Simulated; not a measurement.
# Zn4Na4Se6, PBE: a self-consistent calculation at fixed positions

Program: an electronic-structure code (development build), plane waves with its own PAW datasets. The cell is a known structure type with other elements put in, at an estimated volume. It was generated, and needn't be a real material.

## Input

Lengths are in Å, energies in eV and positions fractional. Keys for the starting density, mixing and convergence are left out.

```yaml
crystal:
  lattice:
    - [6.717127, 0.0, 0.0]
    - [0.0, 6.869475, 0.0]
    - [-3.142588, 0.0, 6.024017]
  atoms:
    - { symbol: Zn, position: [0.335, 0.122, 0.073] }
    - { symbol: Zn, position: [0.665, 0.622, 0.427] }
    - { symbol: Zn, position: [0.665, 0.878, 0.927] }
    - { symbol: Zn, position: [0.335, 0.378, 0.573] }
    - { symbol: Na, position: [0.152, 0.846, 0.411] }
    - { symbol: Na, position: [0.848, 0.346, 0.089] }
    - { symbol: Na, position: [0.848, 0.154, 0.589] }
    - { symbol: Na, position: [0.152, 0.654, 0.911] }
    - { symbol: Se, position: [0.372, 0.425, 0.247] }
    - { symbol: Se, position: [0.628, 0.925, 0.253] }
    - { symbol: Se, position: [0.628, 0.575, 0.753] }
    - { symbol: Se, position: [0.372, 0.075, 0.747] }
    - { symbol: Se, position: [0.0, 0.0, 0.0] }
    - { symbol: Se, position: [0.0, 0.5, 0.5] }
kpoints:
  mp_grid: { grid: [3, 3, 3], shift: [0.5, 0.5, 0.0] }
magnetization:
  spin_polarized: false
scf:
  occupations: { method: gaussian, width: 0.0203 }
  lower_state_search: "off"
hamiltonian:
  pseudopotentials: { kind: paw }
  xc: pbe
basis:
  ecutwfc: 420
```

## Result

- Free energy: -52043.9376 eV per cell, -3717.4241 eV per atom (its zero depends on the PAW datasets)
- Energy extrapolated to zero smearing: -52043.9376 eV per cell
- Valence electrons: 180
- k-points at the start of the run: 10
- Spin: not polarised

Electrons near each atom are the smooth valence density's integral over a sphere (radii in Å: Zn 1.40, Na 1.40, Se 1.40). The spheres may overlap, only waves up to 11 Å⁻¹ are summed, and the values aren't ionic charges.

| Atom | Electrons |
|---|---|
| Zn 1 | 11.84 |
| Zn 2 | 11.84 |
| Zn 3 | 11.84 |
| Zn 4 | 11.84 |
| Na 5 | 8.38 |
| Na 6 | 8.38 |
| Na 7 | 8.38 |
| Na 8 | 8.38 |
| Se 9 | 15.35 |
| Se 10 | 15.35 |
| Se 11 | 15.35 |
| Se 12 | 15.35 |
| Se 13 | 15.43 |
| Se 14 | 15.43 |

Long-wave Fourier components of the smooth valence density, as its integral over the cell times exp(-iG·r), in electrons:

| h k l | d, Å | Re | Im |
|---|---|---|---|
| 1 0 0 | 5.955 | -14.2 | 0.00 |
| 0 1 1 | 4.529 | 37.1 | 0.00 |
| 0 1 -1 | 4.529 | 37.1 | 0.00 |
| 1 1 0 | 4.500 | -20.9 | 0.00 |
| 1 -1 0 | 4.500 | 20.9 | 0.00 |
| 1 1 -1 | 4.421 | -9.96 | 0.00 |
| 1 -1 -1 | 4.421 | -9.96 | 0.00 |
| 0 2 0 | 3.435 | 43.2 | 0.00 |
| 1 0 -2 | 3.393 | 57.7 | 0.00 |
| 1 1 1 | 3.120 | 17.0 | 0.00 |
| 1 -1 1 | 3.120 | 17.0 | 0.00 |
| 1 1 -2 | 3.042 | 11.5 | 0.00 |
| 1 -1 -2 | 3.042 | -11.5 | 0.00 |
| 2 1 -1 | 3.016 | 53.2 | 0.00 |

This state isn't known to be the ground state.
